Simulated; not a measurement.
# TiC, PBEsol: a self-consistent calculation at fixed positions

Program: an electronic-structure code (development build), plane waves with its own PAW datasets. The cell is a known structure type with other elements put in, at an estimated volume. It was generated, and needn't be a real material.

## Input

Lengths are in Å, energies in eV and positions fractional. Keys for the starting density, mixing and convergence are left out.

```yaml
crystal:
  lattice:
    - [2.866208, 0.0, 0.0]
    - [-1.433104, 2.482212, 0.0]
    - [0.0, 0.0, 2.795553]
  atoms:
    - { symbol: Ti, position: [0.0, 0.0, 0.0] }
    - { symbol: C, position: [0.66667, 0.33333, 0.5] }
kpoints:
  mp_grid: { grid: [7, 7, 6], shift: [0.0, 0.0, 0.0] }
magnetization:
  spin_polarized: false
scf:
  occupations: { method: fermi_dirac }
  lower_state_search: "off"
hamiltonian:
  pseudopotentials: { kind: paw }
  xc: pbesol
basis:
  ecutwfc: 420
```

## Result

- Free energy: -2720.8631 eV per cell, -1360.4316 eV per atom (its zero depends on the PAW datasets)
- Energy extrapolated to zero smearing: -2720.8496 eV per cell
- Valence electrons: 16
- k-points at the start of the run: 32
- Spin: not polarised

Electrons near each atom are the smooth valence density's integral over a sphere (radii in Å: Ti 1.40, C 1.06). The spheres may overlap, only waves up to 11 Å⁻¹ are summed, and the values aren't ionic charges.

| Atom | Electrons |
|---|---|
| Ti 1 | 11.69 |
| C 2 | 3.89 |

Long-wave Fourier components of the smooth valence density, as its integral over the cell times exp(-iG·r), in electrons:

| h k l | d, Å | Re | Im |
|---|---|---|---|
| 0 0 1 | 2.796 | 4.54 | 0.00 |
| 0 1 0 | 2.482 | 5.29 | -1.69 |
| 1 0 0 | 2.482 | 5.29 | 1.69 |
| 1 -1 0 | 2.482 | 5.29 | -1.69 |
| 0 1 1 | 1.856 | 4.83 | 0.77 |
| 0 1 -1 | 1.856 | 4.83 | 0.77 |
| 1 0 1 | 1.856 | 4.83 | -0.77 |
| 1 0 -1 | 1.856 | 4.83 | -0.77 |
| 1 -1 1 | 1.856 | 4.83 | 0.77 |
| 1 -1 -1 | 1.856 | 4.83 | 0.77 |
| 1 1 0 | 1.433 | 3.06 | 0.00 |
| 1 -2 0 | 1.433 | 3.06 | 0.00 |
| 2 -1 0 | 1.433 | 3.06 | 0.00 |
| 0 0 2 | 1.398 | 2.74 | 0.00 |

This state isn't known to be the ground state.
